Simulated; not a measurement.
# CNOH3F, r2SCAN: a self-consistent calculation at fixed positions

Program: an electronic-structure code (development build), plane waves with its own PAW datasets. The system is an isolated atom, molecule or cluster in a periodic box.

## Input

Lengths are in Å, energies in eV and positions fractional. Keys for the starting density, mixing and convergence are left out.

```yaml
crystal:
  lattice:
    - [9.363274, 0.0, 0.0]
    - [0.0, 10.103599, 0.0]
    - [0.0, 0.0, 11.060392]
  atoms:
    - { symbol: C, position: [0.509959912, 0.420040312, 0.432663789], spin: -0.56 }
    - { symbol: "N", position: [0.51591119, 0.523601109, 0.519402117] }
    - { symbol: O, position: [0.43498025, 0.492248189, 0.608405942] }
    - { symbol: H, position: [0.404616966, 0.39912594, 0.399061952] }
    - { symbol: F, position: [0.595383034, 0.438529555, 0.333616515] }
    - { symbol: H, position: [0.466435702, 0.60087406, 0.470360126] }
    - { symbol: H, position: [0.500340091, 0.455264314, 0.666383485] }
kpoints:
  mp_grid: { grid: [1, 1, 1], shift: [0.0, 0.0, 0.0] }
magnetization:
  spin_polarized: true
scf:
  occupations: { method: fermi_dirac }
  lower_state_search: "off"
hamiltonian:
  pseudopotentials: { kind: paw }
  xc: r2scan
basis:
  ecutwfc: 500
```

## Result

- Free energy: -2057.5997 eV per cell, -293.9428 eV per atom (its zero depends on the PAW datasets)
- Valence electrons: 25
- Spin: collinear
- Total spin moment of the cell: about -1.0 μB

Electrons near each atom are the smooth valence density's integral over a sphere (radii in Å: C 1.06, N 1.02, O 0.95, H 0.66, F 0.96). The spheres may overlap, only waves up to 11 Å⁻¹ are summed, and the values aren't ionic charges. The spin moments are the program's own, from other spheres that don't overlap.

| Atom | Electrons | Spin moment, μB |
|---|---|---|
| C 1 | 4.72 | -0.17 |
| N 2 | 5.89 | -0.02 |
| O 3 | 6.19 | 0.00 |
| H 4 | 0.90 | -0.01 |
| F 5 | 6.83 | -0.07 |
| H 6 | 0.90 | -0.02 |
| H 7 | 1.07 | 0.00 |

Long-wave Fourier components of the smooth valence density, as its integral over the cell times exp(-iG·r), in electrons:

| h k l | d, Å | Re | Im |
|---|---|---|---|
| 0 0 1 | 11.060 | -18.5 | -3.18 |
| 0 1 0 | 10.104 | -22.7 | -4.24 |
| 1 0 0 | 9.363 | -22.0 | 1.61 |
| 0 1 1 | 7.460 | 13.8 | 4.85 |
| 0 1 -1 | 7.460 | 19.7 | 0.07 |
| 1 0 1 | 7.146 | 21.1 | 2.01 |
| 1 0 -1 | 7.146 | 12.0 | -2.57 |
| 1 1 0 | 6.868 | 21.1 | 2.15 |
| 1 -1 0 | 6.868 | 18.9 | -4.91 |
| 1 1 1 | 5.834 | -17.3 | -4.69 |
| 1 1 -1 | 5.834 | -13.6 | 0.98 |
| 1 -1 1 | 5.834 | -21.2 | 1.83 |
| 1 -1 -1 | 5.834 | -7.91 | 2.70 |
| 0 0 2 | 5.530 | 5.08 | 1.94 |

This state isn't known to be the ground state.
